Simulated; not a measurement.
# Cs2YC6Na, a composed functional: a self-consistent calculation at fixed positions

Program: an electronic-structure code (development build), plane waves with its own PAW datasets. The cell is a known structure type with other elements put in, at an estimated volume. It was generated, and needn't be a real material.

## Input

Lengths are in Å, energies in eV and positions fractional. Keys for the starting density, mixing and convergence are left out.

```yaml
crystal:
  lattice:
    - [0.0, 4.547356, 4.547356]
    - [4.547356, 0.0, 4.547356]
    - [4.547356, 4.547356, 0.0]
  atoms:
    - { symbol: Cs, position: [0.25, 0.25, 0.25] }
    - { symbol: Cs, position: [0.75, 0.75, 0.75] }
    - { symbol: "Y", position: [0.0, 0.0, 0.0] }
    - { symbol: C, position: [0.7561, 0.2439, 0.2439] }
    - { symbol: C, position: [0.2439, 0.7561, 0.2439] }
    - { symbol: C, position: [0.2439, 0.7561, 0.7561] }
    - { symbol: C, position: [0.7561, 0.2439, 0.7561] }
    - { symbol: C, position: [0.2439, 0.2439, 0.7561] }
    - { symbol: C, position: [0.7561, 0.7561, 0.2439] }
    - { symbol: Na, position: [0.5, 0.5, 0.5] }
kpoints:
  mp_grid: { grid: [4, 4, 4], shift: [0.0, 0.0, 0.0] }
magnetization:
  spin_polarized: false
scf:
  occupations: { method: fermi_dirac }
  lower_state_search: "off"
hamiltonian:
  pseudopotentials: { kind: paw }
  xc: { exchange: { slater: 0.5, rpbe: 0.5 }, correlation: lyp }
basis:
  ecutwfc: 420
```

## Result

- Free energy: -17805.3171 eV per cell, -1780.5317 eV per atom (its zero depends on the PAW datasets)
- Energy extrapolated to zero smearing: -17805.1517 eV per cell
- Valence electrons: 62
- k-points at the start of the run: 8
- Spin: not polarised

Electrons near each atom are the smooth valence density's integral over a sphere (radii in Å: Cs 1.40, Y 1.40, C 1.06, Na 1.40). The spheres may overlap, only waves up to 11 Å⁻¹ are summed, and the values aren't ionic charges.

| Atom | Electrons |
|---|---|
| Cs 1 | 6.72 |
| Cs 2 | 6.72 |
| Y 3 | 9.76 |
| C 4 | 3.19 |
| C 5 | 3.19 |
| C 6 | 3.19 |
| C 7 | 3.19 |
| C 8 | 3.19 |
| C 9 | 3.19 |
| Na 10 | 8.79 |

Long-wave Fourier components of the smooth valence density, as its integral over the cell times exp(-iG·r), in electrons:

| h k l | d, Å | Re | Im |
|---|---|---|---|
| 0 0 1 | 5.251 | 1.18 | 0.00 |
| 0 1 0 | 5.251 | 1.18 | 0.00 |
| 1 0 0 | 5.251 | 1.18 | 0.00 |
| 1 1 1 | 5.251 | 1.18 | 0.00 |
| 0 1 1 | 4.547 | 10.9 | 0.00 |
| 1 0 1 | 4.547 | 10.9 | 0.00 |
| 1 1 0 | 4.547 | 10.9 | 0.00 |
| 0 1 -1 | 3.216 | 14.8 | 0.00 |
| 1 0 -1 | 3.216 | 14.8 | 0.00 |
| 1 1 2 | 3.216 | 14.8 | 0.00 |
| 1 2 1 | 3.216 | 14.8 | 0.00 |
| 1 -1 0 | 3.216 | 14.8 | 0.00 |
| 2 1 1 | 3.216 | 14.8 | 0.00 |
| 0 1 2 | 2.742 | -1.76 | 0.00 |

This state isn't known to be the ground state.
